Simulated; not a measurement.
# Ru3La, a composed functional: a self-consistent calculation at fixed positions

Program: an electronic-structure code (development build), plane waves with its own PAW datasets. The cell is a known structure type with other elements put in, then strained and with its atoms displaced. It was generated, and needn't be a real material.

## Input

Lengths are in Å, energies in eV and positions fractional. Keys for the starting density, mixing and convergence are left out.

```yaml
crystal:
  lattice:
    - [4.236134, 0.002363, -0.036964]
    - [0.002363, 4.172731, -0.021392]
    - [-0.036964, -0.021392, 4.209112]
  atoms:
    - { symbol: Ru, position: [0.022983, 0.510903, 0.51307] }
    - { symbol: Ru, position: [0.502326, 0.014759, 0.506438] }
    - { symbol: Ru, position: [0.48119, 0.521291, 0.975859] }
    - { symbol: La, position: [0.016209, 0.976512, 0.968546] }
kpoints:
  mp_grid: { grid: [4, 4, 4], shift: [0.0, 0.5, 0.0] }
magnetization:
  spin_polarized: false
scf:
  occupations: { method: fermi_dirac }
  lower_state_search: "off"
hamiltonian:
  pseudopotentials: { kind: paw }
  xc: { exchange: { rpw86: 0.59, pbe: 0.41 }, correlation: pbe }
basis:
  ecutwfc: 420
```

## Result

- Free energy: -23993.4253 eV per cell, -5998.3563 eV per atom (its zero depends on the PAW datasets)
- Energy extrapolated to zero smearing: -23993.3091 eV per cell
- Valence electrons: 59
- k-points at the start of the run: 32
- Spin: not polarised

Electrons near each atom are the smooth valence density's integral over a sphere (radii in Å: Ru 1.40, La 1.40). The spheres may overlap, only waves up to 11 Å⁻¹ are summed, and the values aren't ionic charges.

| Atom | Electrons |
|---|---|
| Ru 1 | 15.04 |
| Ru 2 | 15.00 |
| Ru 3 | 15.04 |
| La 4 | 8.62 |

Long-wave Fourier components of the smooth valence density, as its integral over the cell times exp(-iG·r), in electrons:

| h k l | d, Å | Re | Im |
|---|---|---|---|
| 1 0 0 | 4.236 | -5.88 | -3.72 |
| 0 0 1 | 4.208 | -6.03 | 4.64 |
| 0 1 0 | 4.173 | -5.78 | 2.28 |
| 1 0 -1 | 3.012 | -5.78 | -0.02 |
| 0 1 -1 | 2.978 | -5.18 | 3.15 |
| 1 1 0 | 2.974 | -5.31 | 3.10 |
| 1 -1 0 | 2.971 | -5.96 | 1.39 |
| 1 0 1 | 2.960 | -5.03 | -0.55 |
| 0 1 1 | 2.948 | -5.83 | 0.99 |
| 1 1 -1 | 2.451 | 25.7 | -3.21 |
| 1 -1 -1 | 2.433 | 25.3 | 0.65 |
| 1 -1 1 | 2.421 | 24.8 | 1.96 |
| 1 1 1 | 2.407 | 24.7 | -1.70 |
| 2 0 0 | 2.118 | 20.2 | -0.91 |

This state isn't known to be the ground state.
